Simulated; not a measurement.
# CZn4As3, PBE: a self-consistent calculation at fixed positions

Program: an electronic-structure code (development build), plane waves with its own PAW datasets. The cell is a known structure type with other elements put in, at an estimated volume. It was generated, and needn't be a real material.

## Input

Lengths are in Å, energies in eV and positions fractional. Keys for the starting density, mixing and convergence are left out.

```yaml
crystal:
  lattice:
    - [3.86909, 0.0, 0.0]
    - [0.0, 3.86909, 0.0]
    - [0.0, 0.0, 9.604551]
  atoms:
    - { symbol: C, position: [0.0, 0.0, 0.5] }
    - { symbol: Zn, position: [0.0, 0.5, 0.15912] }
    - { symbol: Zn, position: [0.5, 0.0, 0.15912] }
    - { symbol: Zn, position: [0.0, 0.5, 0.84088] }
    - { symbol: Zn, position: [0.5, 0.0, 0.84088] }
    - { symbol: As, position: [0.5, 0.5, 0.29233] }
    - { symbol: As, position: [0.5, 0.5, 0.70767] }
    - { symbol: As, position: [0.0, 0.0, 0.0] }
kpoints:
  mp_grid: { grid: [5, 5, 2], shift: [0.5, 0.5, 0.5] }
magnetization:
  spin_polarized: false
scf:
  occupations: { method: fermi_dirac }
  lower_state_search: "off"
hamiltonian:
  pseudopotentials: { kind: paw }
  xc: pbe
basis:
  ecutwfc: 420
```

## Result

- Free energy: -28086.5409 eV per cell, -3510.8176 eV per atom (its zero depends on the PAW datasets)
- Energy extrapolated to zero smearing: -28086.4542 eV per cell
- Valence electrons: 97
- k-points at the start of the run: 6
- Spin: not polarised

Electrons near each atom are the smooth valence density's integral over a sphere (radii in Å: C 1.06, Zn 1.40, As 1.40). The spheres may overlap, only waves up to 11 Å⁻¹ are summed, and the values aren't ionic charges.

| Atom | Electrons |
|---|---|
| C 1 | 2.82 |
| Zn 2 | 11.76 |
| Zn 3 | 11.76 |
| Zn 4 | 11.76 |
| Zn 5 | 11.76 |
| As 6 | 14.29 |
| As 7 | 14.29 |
| As 8 | 14.54 |

Long-wave Fourier components of the smooth valence density, as its integral over the cell times exp(-iG·r), in electrons:

| h k l | d, Å | Re | Im |
|---|---|---|---|
| 0 0 1 | 9.605 | 27.7 | 0.00 |
| 0 0 2 | 4.802 | -23.0 | 0.00 |
| 0 1 0 | 3.869 | -8.93 | 0.00 |
| 1 0 0 | 3.869 | -8.93 | 0.00 |
| 0 1 1 | 3.589 | 14.5 | 0.00 |
| 0 1 -1 | 3.589 | 14.5 | 0.00 |
| 1 0 1 | 3.589 | 14.5 | 0.00 |
| 1 0 -1 | 3.589 | 14.5 | 0.00 |
| 0 0 3 | 3.201 | -11.3 | 0.00 |
| 0 1 2 | 3.013 | 29.7 | 0.00 |
| 0 1 -2 | 3.013 | 29.7 | 0.00 |
| 1 0 2 | 3.013 | 29.7 | 0.00 |
| 1 0 -2 | 3.013 | 29.7 | 0.00 |
| 1 1 0 | 2.736 | -1.75 | 0.00 |

This state isn't known to be the ground state.
